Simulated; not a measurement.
# K4H3Rh, a composed functional: a self-consistent calculation at fixed positions

Program: an electronic-structure code (development build), plane waves with its own PAW datasets. The cell is a crystal's, with a point defect. It was generated, and needn't be a real material.

## Input

Lengths are in Å, energies in eV and positions fractional. Keys for the starting density, mixing and convergence are left out.

```yaml
crystal:
  lattice:
    - [0.00362, -0.003861, 5.354482]
    - [4.085033, -4.104148, 2.683005]
    - [4.102398, 4.125133, -2.677426]
  atoms:
    - { symbol: K, position: [0.208262, 0.237273, 0.613923] }
    - { symbol: K, position: [0.422237, 0.39608, 0.184483] }
    - { symbol: K, position: [0.762189, 0.814226, 0.397676] }
    - { symbol: K, position: [0.568522, 0.627683, 0.820167] }
    - { symbol: H, position: [0.279417, 0.795255, 0.341049] }
    - { symbol: H, position: [0.027988, 0.634919, 0.7619] }
    - { symbol: H, position: [0.953043, 0.310745, 0.22622] }
    - { symbol: Rh, position: [0.055442, 0.996444, 0.995989] }
kpoints:
  mp_grid: { grid: [4, 3, 3], shift: [0.5, 0.0, 0.0] }
magnetization:
  spin_polarized: false
scf:
  occupations: { method: cold, width: 0.0911 }
  lower_state_search: "off"
hamiltonian:
  pseudopotentials: { kind: paw }
  xc: { exchange: { rpw86: 0.76, pbe: 0.24 }, correlation: lda }
basis:
  ecutwfc: 420
```

## Result

- Free energy: -12823.4071 eV per cell, -1602.9259 eV per atom (its zero depends on the PAW datasets)
- Energy extrapolated to zero smearing: -12823.4071 eV per cell
- Valence electrons: 56
- k-points at the start of the run: 18
- Spin: not polarised

Electrons near each atom are the smooth valence density's integral over a sphere (radii in Å: K 1.40, H 0.66, Rh 1.40). The spheres may overlap, only waves up to 11 Å⁻¹ are summed, and the values aren't ionic charges.

| Atom | Electrons |
|---|---|
| K 1 | 7.89 |
| K 2 | 7.88 |
| K 3 | 7.89 |
| K 4 | 7.87 |
| H 5 | 0.64 |
| H 6 | 0.66 |
| H 7 | 0.64 |
| Rh 8 | 15.90 |

Long-wave Fourier components of the smooth valence density, as its integral over the cell times exp(-iG·r), in electrons:

| h k l | d, Å | Re | Im |
|---|---|---|---|
| 0 0 1 | 5.818 | 9.43 | -0.06 |
| 0 1 0 | 5.788 | 6.92 | 1.41 |
| 1 1 -1 | 4.490 | 11.6 | -3.37 |
| 1 0 0 | 4.484 | 5.14 | -5.73 |
| 1 1 0 | 4.484 | 6.26 | -4.47 |
| 1 0 -1 | 4.478 | 4.19 | -5.99 |
| 0 1 -1 | 4.113 | 7.48 | 0.76 |
| 0 1 1 | 4.094 | 6.06 | -0.56 |
| 1 1 -2 | 3.035 | 2.53 | -4.31 |
| 1 0 1 | 3.033 | 7.17 | -2.51 |
| 1 1 1 | 3.029 | 28.0 | -5.67 |
| 1 2 -1 | 3.029 | 27.9 | -6.94 |
| 1 0 -2 | 3.028 | 27.1 | -1.61 |
| 1 -1 0 | 3.023 | 27.6 | -0.21 |

This state isn't known to be the ground state.
